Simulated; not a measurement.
# Ag5Sb2, PBE: a self-consistent calculation at fixed positions

Program: an electronic-structure code (development build), plane waves with its own PAW datasets. The cell is a crystal's, with a point defect. It was generated, and needn't be a real material.

## Input

Lengths are in Å, energies in eV and positions fractional. Keys for the starting density, mixing and convergence are left out.

```yaml
crystal:
  lattice:
    - [5.98933, 0.127453, -0.04961]
    - [0.103197, 4.839433, -0.060582]
    - [-0.043398, -0.065453, 5.22178]
  atoms:
    - { symbol: Ag, position: [0.219884, 0.994872, 0.848647] }
    - { symbol: Ag, position: [0.758804, 0.005329, 0.821428] }
    - { symbol: Ag, position: [0.772209, 0.48589, 0.151799] }
    - { symbol: Sb, position: [0.01197, 0.977996, 0.337418] }
    - { symbol: Sb, position: [0.513188, 0.511336, 0.666712] }
    - { symbol: Ag, position: [0.003507, 0.509937, 0.688697] }
    - { symbol: Ag, position: [0.496709, 0.007868, 0.326439] }
kpoints:
  mp_grid: { grid: [3, 4, 4], shift: [0.5, 0.0, 0.5] }
magnetization:
  spin_polarized: false
scf:
  occupations: { method: fermi_dirac }
  lower_state_search: "off"
hamiltonian:
  pseudopotentials: { kind: paw }
  xc: pbe
basis:
  ecutwfc: 420
```

## Result

- Free energy: -50921.1096 eV per cell, -7274.4442 eV per atom (its zero depends on the PAW datasets)
- Energy extrapolated to zero smearing: -50921.0657 eV per cell
- Valence electrons: 125
- k-points at the start of the run: 24
- Spin: not polarised

Electrons near each atom are the smooth valence density's integral over a sphere (radii in Å: Ag 1.40, Sb 1.40). The spheres may overlap, only waves up to 11 Å⁻¹ are summed, and the values aren't ionic charges.

| Atom | Electrons |
|---|---|
| Ag 1 | 18.05 |
| Ag 2 | 18.09 |
| Ag 3 | 18.02 |
| Sb 4 | 13.06 |
| Sb 5 | 13.03 |
| Ag 6 | 18.06 |
| Ag 7 | 17.99 |

Long-wave Fourier components of the smooth valence density, as its integral over the cell times exp(-iG·r), in electrons:

| h k l | d, Å | Re | Im |
|---|---|---|---|
| 1 0 0 | 5.985 | 6.48 | 16.4 |
| 0 0 1 | 5.220 | -0.09 | 15.5 |
| 0 1 0 | 4.835 | 15.9 | 1.25 |
| 1 0 -1 | 3.965 | -4.83 | -3.15 |
| 1 0 1 | 3.903 | 13.2 | 16.4 |
| 1 1 0 | 3.841 | -4.44 | -13.6 |
| 1 -1 0 | 3.686 | -8.94 | -17.6 |
| 0 1 -1 | 3.591 | 6.59 | 5.40 |
| 0 1 1 | 3.505 | 2.87 | -8.73 |
| 1 1 -1 | 3.139 | 14.3 | -12.9 |
| 1 1 1 | 3.051 | -7.37 | -5.85 |
| 1 -1 1 | 3.024 | -11.9 | -3.29 |
| 1 -1 -1 | 2.998 | 14.3 | -11.2 |
| 2 0 0 | 2.992 | 6.24 | -2.58 |

This state isn't known to be the ground state.
